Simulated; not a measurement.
# Li4Zn2Sn2Se8, PBE: a self-consistent calculation at fixed positions

Program: an electronic-structure code (development build), plane waves with its own PAW datasets. The cell is strained, with displaced atoms. It was generated, and needn't be a real material.

## Input

Lengths are in Å, energies in eV and positions fractional. Keys for the starting density, mixing and convergence are left out.

```yaml
crystal:
  lattice:
    - [6.678687, 0.074401, -0.188478]
    - [0.078246, 7.010162, -0.156349]
    - [-0.241932, -0.185187, 8.569727]
  atoms:
    - { symbol: Li, position: [0.392651, 0.144148, 0.366028] }
    - { symbol: Li, position: [0.874425, 0.865276, 0.847263] }
    - { symbol: Li, position: [0.401458, 0.654317, 0.111848] }
    - { symbol: Li, position: [0.869958, 0.309822, 0.590139] }
    - { symbol: Zn, position: [0.369166, 0.666808, 0.622314] }
    - { symbol: Zn, position: [0.826457, 0.32276, 0.112465] }
    - { symbol: Sn, position: [0.896497, 0.838675, 0.376237] }
    - { symbol: Sn, position: [0.398956, 0.164792, 0.888287] }
    - { symbol: Se, position: [0.480393, 0.826324, 0.37778] }
    - { symbol: Se, position: [0.012992, 0.161517, 0.889986] }
    - { symbol: Se, position: [0.507094, 0.359103, 0.608512] }
    - { symbol: Se, position: [0.988688, 0.639921, 0.100547] }
    - { symbol: Se, position: [0.504972, 0.845575, 0.852783] }
    - { symbol: Se, position: [0.992845, 0.18121, 0.37286] }
    - { symbol: Se, position: [0.003883, 0.690784, 0.625633] }
    - { symbol: Se, position: [0.505872, 0.340071, 0.124225] }
kpoints:
  mp_grid: { grid: [3, 3, 2], shift: [0.5, 0.0, 0.5] }
magnetization:
  spin_polarized: false
scf:
  occupations: { method: fermi_dirac }
  lower_state_search: "off"
hamiltonian:
  pseudopotentials: { kind: paw }
  xc: pbe
basis:
  ecutwfc: 420
```

## Result

- Free energy: -63268.5709 eV per cell, -3954.2857 eV per atom (its zero depends on the PAW datasets)
- Energy extrapolated to zero smearing: -63268.5707 eV per cell
- Valence electrons: 192
- k-points at the start of the run: 9
- Spin: not polarised

Electrons near each atom are the smooth valence density's integral over a sphere (radii in Å: Li 1.40, Zn 1.40, Sn 1.40, Se 1.40). The spheres may overlap, only waves up to 11 Å⁻¹ are summed, and the values aren't ionic charges.

| Atom | Electrons |
|---|---|
| Li 1 | 2.84 |
| Li 2 | 2.98 |
| Li 3 | 2.79 |
| Li 4 | 2.89 |
| Zn 5 | 11.37 |
| Zn 6 | 11.48 |
| Sn 7 | 12.19 |
| Sn 8 | 12.36 |
| Se 9 | 15.03 |
| Se 10 | 15.08 |
| Se 11 | 15.02 |
| Se 12 | 14.93 |
| Se 13 | 15.20 |
| Se 14 | 15.10 |
| Se 15 | 15.10 |
| Se 16 | 15.34 |

Long-wave Fourier components of the smooth valence density, as the integral over the cell of the density times exp(-iG·r), in electrons:

| h k l | d, Å | Re | Im |
|---|---|---|---|
| 0 0 1 | 8.553 | 0.48 | 0.79 |
| 0 1 0 | 7.004 | 0.41 | -0.25 |
| 1 0 0 | 6.670 | -2.91 | 2.43 |
| 0 1 -1 | 5.537 | 5.87 | -28.4 |
| 1 0 -1 | 5.408 | -16.8 | 18.4 |
| 0 1 1 | 5.308 | -6.52 | -21.6 |
| 1 0 1 | 5.123 | 16.2 | -11.9 |
| 1 1 0 | 4.880 | 8.09 | 0.47 |
| 1 -1 0 | 4.781 | -1.72 | -3.97 |
| 1 1 -1 | 4.374 | -11.0 | -3.10 |
| 0 0 2 | 4.277 | 9.66 | 1.01 |
| 1 -1 -1 | 4.192 | -7.47 | -12.0 |
| 1 -1 1 | 4.155 | -9.76 | -9.48 |
| 1 1 1 | 4.115 | -15.7 | -8.68 |

This state isn't known to be the ground state.
